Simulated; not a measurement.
# Co2F6, r2SCAN: a self-consistent calculation at fixed positions

Program: an electronic-structure code (development build), plane waves with its own PAW datasets. The cell is a known structure type with other elements put in, at an estimated volume. It was generated, and needn't be a real material.

## Input

Lengths are in Å, energies in eV and positions fractional. Keys for the starting density, mixing and convergence are left out.

```yaml
crystal:
  lattice:
    - [5.393671, 0.0, 0.0]
    - [-2.53067, 4.571101, 0.0]
    - [-2.53067, 1.585027, 4.287496]
  atoms:
    - { symbol: Co, position: [0.0, 0.0, 0.0], spin: 3.0 }
    - { symbol: Co, position: [0.5, 0.5, 0.5], spin: 3.0 }
    - { symbol: F, position: [0.75, 0.6607, 0.25] }
    - { symbol: F, position: [0.75, 0.8393, 0.6607] }
    - { symbol: F, position: [0.75, 0.25, 0.8393] }
    - { symbol: F, position: [0.25, 0.3393, 0.75] }
    - { symbol: F, position: [0.25, 0.1607, 0.3393] }
    - { symbol: F, position: [0.25, 0.75, 0.1607] }
kpoints:
  mp_grid: { grid: [4, 4, 4], shift: [0.0, 0.0, 0.0] }
magnetization:
  spin_polarized: true
scf:
  occupations: { method: fermi_dirac }
hamiltonian:
  pseudopotentials: { kind: paw }
  xc: r2scan
basis:
  ecutwfc: 500
```

## Result

- Free energy: -15121.3316 eV per cell, -1890.1664 eV per atom (its zero depends on the PAW datasets)
- Energy extrapolated to zero smearing: -15121.3248 eV per cell
- Valence electrons: 76
- k-points at the start of the run: 36 (the crystal's symmetry wasn't imposed)
- Spin: collinear
- Total spin moment of the cell: about 0.0 μB

Electrons near each atom are the smooth valence density's integral over a sphere (radii in Å: Co 1.39, F 0.96). The spheres may overlap, only waves up to 11 Å⁻¹ are summed, and the values aren't ionic charges. The spin moments are the program's own, from other spheres that don't overlap.

| Atom | Electrons | Spin moment, μB |
|---|---|---|
| Co 1 | 16.81 | 3.06 |
| Co 2 | 16.81 | -3.06 |
| F 3 | 6.73 | 0.03 |
| F 4 | 6.73 | -0.03 |
| F 5 | 6.73 | 0.00 |
| F 6 | 6.73 | 0.03 |
| F 7 | 6.73 | -0.03 |
| F 8 | 6.73 | 0.00 |

Long-wave Fourier components of the smooth valence density, as its integral over the cell times exp(-iG·r), in electrons:

| h k l | d, Å | Re | Im |
|---|---|---|---|
| 0 0 1 | 4.287 | -0.02 | 0.00 |
| 1 -1 -1 | 4.287 | 0.02 | 0.00 |
| 0 1 1 | 3.751 | 34.9 | 0.00 |
| 1 -1 0 | 3.751 | 34.9 | 0.00 |
| 1 0 -1 | 3.751 | 34.9 | 0.00 |
| 1 1 0 | 2.694 | 15.9 | 0.00 |
| 1 0 1 | 2.694 | 16.0 | 0.00 |
| 2 -1 -1 | 2.694 | 16.0 | 0.00 |
| 0 1 -1 | 2.612 | 9.95 | 0.00 |
| 1 -2 -1 | 2.612 | 9.95 | 0.00 |
| 1 -1 -2 | 2.612 | 10.0 | 0.00 |
| 1 1 1 | 2.308 | -0.11 | 0.00 |
| 2 0 -1 | 2.308 | 0.11 | 0.00 |
| 0 2 1 | 2.256 | -17.7 | 0.00 |

This state isn't known to be the ground state.
